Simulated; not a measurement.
# PS2, PBE: a self-consistent calculation at fixed positions

Program: an electronic-structure code (development build), plane waves with its own PAW datasets. The system is an isolated atom, molecule or cluster in a periodic box.

## Input

Lengths are in Å, energies in eV and positions fractional. Keys for the starting density, mixing and convergence are left out.

```yaml
crystal:
  lattice:
    - [10.576353, 0.0, 0.0]
    - [0.0, 10.158292, 0.0]
    - [0.0, 0.0, 11.785869]
  atoms:
    - { symbol: P, position: [0.572619754, 0.461684693, 0.448164395] }
    - { symbol: S, position: [0.427380246, 0.55503107, 0.383520665] }
    - { symbol: S, position: [0.559353138, 0.44496893, 0.616479335] }
kpoints:
  mp_grid: { grid: [1, 1, 1], shift: [0.0, 0.0, 0.0] }
magnetization:
  spin_polarized: false
scf:
  occupations: { method: fermi_dirac }
  lower_state_search: "off"
hamiltonian:
  pseudopotentials: { kind: paw }
  xc: pbe
basis:
  ecutwfc: 420
```

## Result

- Free energy: -2558.4428 eV per cell, -852.8143 eV per atom (its zero depends on the PAW datasets)
- Energy extrapolated to zero smearing: -2558.3351 eV per cell
- Valence electrons: 17
- k-points at the start of the run: 1
- Spin: not polarised

Electrons near each atom are the smooth valence density's integral over a sphere (radii in Å: P 1.39, S 1.32). The spheres may overlap, only waves up to 11 Å⁻¹ are summed, and the values aren't ionic charges.

| Atom | Electrons |
|---|---|
| P 1 | 4.88 |
| S 2 | 5.31 |
| S 3 | 5.26 |

Long-wave Fourier components of the smooth valence density, as its integral over the cell times exp(-iG·r), in electrons:

| h k l | d, Å | Re | Im |
|---|---|---|---|
| 0 0 1 | 11.786 | -12.8 | -1.43 |
| 1 0 0 | 10.576 | -14.3 | 1.55 |
| 0 1 0 | 10.158 | -14.9 | -1.07 |
| 1 0 1 | 7.872 | 8.52 | -0.34 |
| 1 0 -1 | 7.872 | 13.1 | -2.53 |
| 0 1 1 | 7.695 | 13.3 | 2.24 |
| 0 1 -1 | 7.695 | 9.14 | -0.34 |
| 1 1 0 | 7.326 | 14.4 | -0.45 |
| 1 -1 0 | 7.326 | 10.7 | -2.27 |
| 1 1 1 | 6.222 | -10.7 | -0.70 |
| 1 1 -1 | 6.222 | -11.0 | 1.63 |
| 1 -1 1 | 6.222 | -4.31 | 1.28 |
| 1 -1 -1 | 6.222 | -11.9 | 2.87 |
| 0 0 2 | 5.893 | 3.98 | 2.13 |

This state isn't known to be the ground state.
